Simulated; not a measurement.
# Ge2Ni2Pr, BLYP: a self-consistent calculation at fixed positions

Program: an electronic-structure code (development build), plane waves with its own PAW datasets. The cell is strained, with displaced atoms. It was generated, and needn't be a real material.

## Input

Lengths are in Å, energies in eV and positions fractional. Keys for the starting density, mixing and convergence are left out.

```yaml
crystal:
  lattice:
    - [-0.056713, 3.904135, 0.131693]
    - [4.262978, -0.056713, -0.129769]
    - [2.257567, 1.766986, -4.952648]
  atoms:
    - { symbol: Ge, position: [0.403657, 0.370249, 0.243256] }
    - { symbol: Ge, position: [0.672904, 0.646557, 0.714152] }
    - { symbol: Ni, position: [0.213044, 0.688432, 0.578209] }
    - { symbol: Ni, position: [0.764288, 0.318574, 0.444248] }
    - { symbol: Pr, position: [0.996758, 0.005749, 0.986588] }
kpoints:
  mp_grid: { grid: [5, 5, 4], shift: [0.5, 0.5, 0.0] }
magnetization:
  spin_polarized: false
scf:
  occupations: { method: cold, width: 0.0172 }
  lower_state_search: "off"
hamiltonian:
  pseudopotentials: { kind: paw }
  xc: blyp
basis:
  ecutwfc: 420
```

## Result

- Free energy: -27261.2741 eV per cell, -5452.2548 eV per atom (its zero depends on the PAW datasets)
- Energy extrapolated to zero smearing: -27261.2740 eV per cell
- Valence electrons: 77
- k-points at the start of the run: 51
- Spin: not polarised

Electrons near each atom are the smooth valence density's integral over a sphere (radii in Å: Ge 1.40, Ni 1.38, Pr 1.40). The spheres may overlap, only waves up to 11 Å⁻¹ are summed, and the values aren't ionic charges.

| Atom | Electrons |
|---|---|
| Ge 1 | 13.52 |
| Ge 2 | 13.79 |
| Ni 3 | 18.27 |
| Ni 4 | 18.13 |
| Pr 5 | 10.51 |

Long-wave Fourier components of the smooth valence density, as its integral over the cell times exp(-iG·r), in electrons:

| h k l | d, Å | Re | Im |
|---|---|---|---|
| 0 0 1 | 4.939 | -22.3 | 2.56 |
| 0 1 1 | 3.997 | -8.20 | -0.85 |
| 0 1 0 | 3.826 | -18.7 | 0.74 |
| 1 0 0 | 3.707 | -1.87 | 3.91 |
| 1 0 1 | 3.548 | 0.04 | 2.30 |
| 1 -1 0 | 2.910 | -1.97 | -5.73 |
| 1 1 1 | 2.839 | -2.72 | -2.10 |
| 0 1 2 | 2.683 | 29.1 | 1.84 |
| 1 -1 -1 | 2.611 | 28.0 | 4.39 |
| 1 0 -1 | 2.599 | 3.95 | -7.53 |
| 0 1 -1 | 2.531 | 36.6 | -2.26 |
| 0 0 2 | 2.469 | 3.62 | -6.12 |
| 1 1 0 | 2.468 | 22.2 | 1.69 |
| 1 1 2 | 2.455 | 26.6 | -1.49 |

This state isn't known to be the ground state.
